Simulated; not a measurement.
# PbTiO3, a composed functional: a self-consistent calculation at fixed positions

Program: an electronic-structure code (development build), plane waves with its own PAW datasets. The cell matches entry 2107531 of the Crystallography Open Database, at 0.964 times its volume per atom.

## Input

Lengths are in Å, energies in eV and positions fractional. Keys for the starting density, mixing and convergence are left out.

```yaml
crystal:
  lattice:
    - [3.91683326, 0.0, 0.0]
    - [0.0, 3.91683326, 0.0]
    - [0.0, 0.0, 3.91683326]
  atoms:
    - { symbol: Pb, position: [0.0, 0.0, 0.0] }
    - { symbol: Ti, position: [0.5, 0.5, 0.5], spin: 1.0 }
    - { symbol: O, position: [0.0, 0.5, 0.5] }
    - { symbol: O, position: [0.5, 0.0, 0.5] }
    - { symbol: O, position: [0.5, 0.5, 0.0] }
kpoints:
  mp_grid: { grid: [3, 3, 3], shift: [0, 0, 0] }
magnetization:
  spin_polarized: true
scf:
  occupations: { method: cold, width: 0.0103 }
hamiltonian:
  pseudopotentials: { kind: paw }
  xc: { preset: r2scan0, exx: 0.267 }
basis:
  ecutwfc: 500
```

## Result

The hybrid ran on the mesh above. Its free energy and density were then corrected to a 5×5×5 mesh, by adding the change that an r2SCAN run showed between the two meshes.

- Free energy: -16130.0963 eV per cell, -3226.0193 eV per atom (its zero depends on the PAW datasets)
- Valence electrons: 44
- k-points at the start of the run: 4
- Spin: collinear, with every site's spin moment under 0.01 μB

Electrons near each atom are the smooth valence density's integral over a sphere (radii in Å: Pb 1.40, Ti 1.40, O 0.95). The spheres may overlap, only waves up to 11 Å⁻¹ are summed, and the values aren't ionic charges.

| Atom | Electrons |
|---|---|
| Pb 1 | 11.76 |
| Ti 2 | 11.87 |
| O 3 | 5.78 |
| O 4 | 5.78 |
| O 5 | 5.78 |

Long-wave Fourier components of the smooth valence density, as its integral over the cell times exp(-iG·r), in electrons:

| h k l | d, Å | Re | Im |
|---|---|---|---|
| 0 0 1 | 3.917 | -4.30 | 0.00 |
| 0 1 0 | 3.917 | -4.30 | 0.00 |
| 1 0 0 | 3.917 | -4.30 | 0.00 |
| 0 1 1 | 2.770 | 9.14 | 0.00 |
| 0 1 -1 | 2.770 | 9.14 | 0.00 |
| 1 0 1 | 2.770 | 9.14 | 0.00 |
| 1 0 -1 | 2.770 | 9.14 | 0.00 |
| 1 1 0 | 2.770 | 9.14 | 0.00 |
| 1 -1 0 | 2.770 | 9.14 | 0.00 |
| 1 1 1 | 2.261 | 10.6 | 0.00 |
| 1 1 -1 | 2.261 | 10.6 | 0.00 |
| 1 -1 1 | 2.261 | 10.6 | 0.00 |
| 1 -1 -1 | 2.261 | 10.6 | 0.00 |
| 0 0 2 | 1.958 | 17.7 | 0.00 |

This state isn't known to be the ground state. A hybrid can settle in a wrong state on a partly filled d or f shell, so these values are doubtful.
